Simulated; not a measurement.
# Zr2Si2Tb7, PBE: a self-consistent calculation at fixed positions

Program: an electronic-structure code (development build), plane waves with its own PAW datasets. The cell is disordered. It was generated, and needn't be a real material.

## Input

Lengths are in Å, energies in eV and positions fractional. Keys for the starting density, mixing and convergence are left out.

```yaml
crystal:
  lattice:
    - [6.178886, -1.170265, -0.536398]
    - [-0.610382, 6.945796, -1.117549]
    - [-1.033072, 2.025159, 6.821083]
  atoms:
    - { symbol: Zr, position: [0.818377, 0.008229, 0.590445] }
    - { symbol: Zr, position: [0.628497, 0.040353, 0.165455] }
    - { symbol: Si, position: [0.046779, 0.09138, 0.154802] }
    - { symbol: Si, position: [0.833077, 0.41114, 0.285252] }
    - { symbol: Tb, position: [0.84254, 0.317355, 0.858891] }
    - { symbol: Tb, position: [0.388509, 0.602593, 0.167217] }
    - { symbol: Tb, position: [0.285869, 0.194667, 0.832185] }
    - { symbol: Tb, position: [0.078146, 0.759395, 0.467225] }
    - { symbol: Tb, position: [0.91677, 0.736774, 0.008954] }
    - { symbol: Tb, position: [0.519832, 0.599694, 0.637939] }
    - { symbol: Tb, position: [0.420442, 0.204327, 0.433923] }
kpoints:
  mp_grid: { grid: [3, 3, 3], shift: [0.5, 0.0, 0.5] }
magnetization:
  spin_polarized: false
scf:
  occupations: { method: fermi_dirac }
  lower_state_search: "off"
hamiltonian:
  pseudopotentials: { kind: paw }
  xc: pbe
basis:
  ecutwfc: 420
```

## Result

- Free energy: -79208.2958 eV per cell, -7200.7542 eV per atom (its zero depends on the PAW datasets)
- Energy extrapolated to zero smearing: -79205.7238 eV per cell
- Valence electrons: 165
- k-points at the start of the run: 14
- Spin: not polarised

Electrons near each atom are the smooth valence density's integral over a sphere (radii in Å: Zr 1.40, Si 1.40, Tb 1.40). The spheres may overlap, only waves up to 11 Å⁻¹ are summed, and the values aren't ionic charges.

| Atom | Electrons |
|---|---|
| Zr 1 | 10.13 |
| Zr 2 | 10.19 |
| Si 3 | 3.48 |
| Si 4 | 3.16 |
| Tb 5 | 17.08 |
| Tb 6 | 16.91 |
| Tb 7 | 17.03 |
| Tb 8 | 16.96 |
| Tb 9 | 17.05 |
| Tb 10 | 17.05 |
| Tb 11 | 17.11 |

Long-wave Fourier components of the smooth valence density, as its integral over the cell times exp(-iG·r), in electrons:

| h k l | d, Å | Re | Im |
|---|---|---|---|
| 0 0 1 | 6.896 | -1.04 | 5.71 |
| 0 1 0 | 6.811 | -3.76 | -0.30 |
| 1 0 0 | 5.914 | -7.47 | -0.35 |
| 1 0 -1 | 5.169 | 23.5 | 3.53 |
| 1 -1 0 | 5.069 | 14.0 | -14.0 |
| 0 1 1 | 5.039 | 11.5 | -8.21 |
| 1 -1 -1 | 4.738 | -7.05 | -5.14 |
| 0 1 -1 | 4.674 | -25.0 | -1.38 |
| 1 1 0 | 4.036 | 8.45 | 21.4 |
| 1 0 1 | 4.022 | 6.02 | 18.3 |
| 1 1 -1 | 3.691 | -35.1 | -9.76 |
| 1 -1 1 | 3.643 | -2.54 | 20.8 |
| 0 0 2 | 3.448 | 12.9 | 0.20 |
| 0 2 0 | 3.406 | -32.7 | -34.4 |

This state isn't known to be the ground state.
